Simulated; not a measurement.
# O8Nb2Si2, r2SCAN: a self-consistent calculation at fixed positions

Program: an electronic-structure code (development build), plane waves with its own PAW datasets. The cell is a known structure type with other elements put in, at an estimated volume. It was generated, and needn't be a real material.

## Input

Lengths are in Å, energies in eV and positions fractional. Keys for the starting density, mixing and convergence are left out.

```yaml
crystal:
  lattice:
    - [0.0, 3.799135, 0.0]
    - [6.341743, -1.899567, 0.0]
    - [2.036842, 0.0, -6.306187]
  atoms:
    - { symbol: O, position: [0.11344, 0.27468, 0.4853] }
    - { symbol: O, position: [0.83876, 0.72532, 0.5147] }
    - { symbol: O, position: [0.25313, 0.51886, 0.8539] }
    - { symbol: O, position: [0.73427, 0.48114, 0.1461] }
    - { symbol: Nb, position: [0.10317, 0.20634, 0.76946] }
    - { symbol: Nb, position: [0.89683, 0.79366, 0.23054] }
    - { symbol: O, position: [0.37116, 0.72492, 0.201] }
    - { symbol: O, position: [0.64624, 0.27508, 0.799] }
    - { symbol: O, position: [0.08013, 0.10966, 0.1391] }
    - { symbol: O, position: [0.97047, 0.89034, 0.8609] }
    - { symbol: Si, position: [0.20479, 0.39422, 0.18645] }
    - { symbol: Si, position: [0.81057, 0.60578, 0.81355] }
kpoints:
  mp_grid: { grid: [5, 3, 3], shift: [0.0, 0.0, 0.0] }
magnetization:
  spin_polarized: false
scf:
  occupations: { method: fermi_dirac, width: 0.0522 }
  lower_state_search: "off"
hamiltonian:
  pseudopotentials: { kind: paw }
  xc: r2scan
basis:
  ecutwfc: 500
```

## Result

- Free energy: -14960.6563 eV per cell, -1246.7214 eV per atom (its zero depends on the PAW datasets)
- Energy extrapolated to zero smearing: -14960.6272 eV per cell
- Valence electrons: 82
- k-points at the start of the run: 23
- Spin: not polarised

Electrons near each atom are the smooth valence density's integral over a sphere (radii in Å: O 0.95, Nb 1.40, Si 1.40). The spheres may overlap, only waves up to 11 Å⁻¹ are summed, and the values aren't ionic charges.

| Atom | Electrons |
|---|---|
| O 1 | 5.81 |
| O 2 | 5.81 |
| O 3 | 5.76 |
| O 4 | 5.76 |
| Nb 5 | 12.16 |
| Nb 6 | 12.16 |
| O 7 | 5.83 |
| O 8 | 5.83 |
| O 9 | 5.79 |
| O 10 | 5.79 |
| Si 11 | 3.94 |
| Si 12 | 3.94 |

Long-wave Fourier components of the smooth valence density, as its integral over the cell times exp(-iG·r), in electrons:

| h k l | d, Å | Re | Im |
|---|---|---|---|
| 0 0 1 | 6.306 | 11.0 | 0.00 |
| 0 1 0 | 6.035 | -4.40 | 0.00 |
| 0 1 1 | 5.238 | 18.5 | 0.00 |
| 0 1 -1 | 3.814 | -17.1 | 0.00 |
| 1 0 0 | 3.624 | 22.0 | -0.21 |
| 1 -1 0 | 3.624 | 22.0 | -0.21 |
| 1 0 1 | 3.275 | 3.30 | -0.70 |
| 1 -1 -1 | 3.275 | 3.29 | -0.70 |
| 0 1 2 | 3.232 | 0.79 | 0.00 |
| 0 0 2 | 3.153 | -17.2 | 0.00 |
| 0 2 1 | 3.121 | 12.5 | 0.00 |
| 1 0 -1 | 3.024 | -5.14 | -2.68 |
| 1 -1 1 | 3.024 | -5.14 | -2.68 |
| 0 2 0 | 3.017 | -17.7 | 0.00 |

This state isn't known to be the ground state.
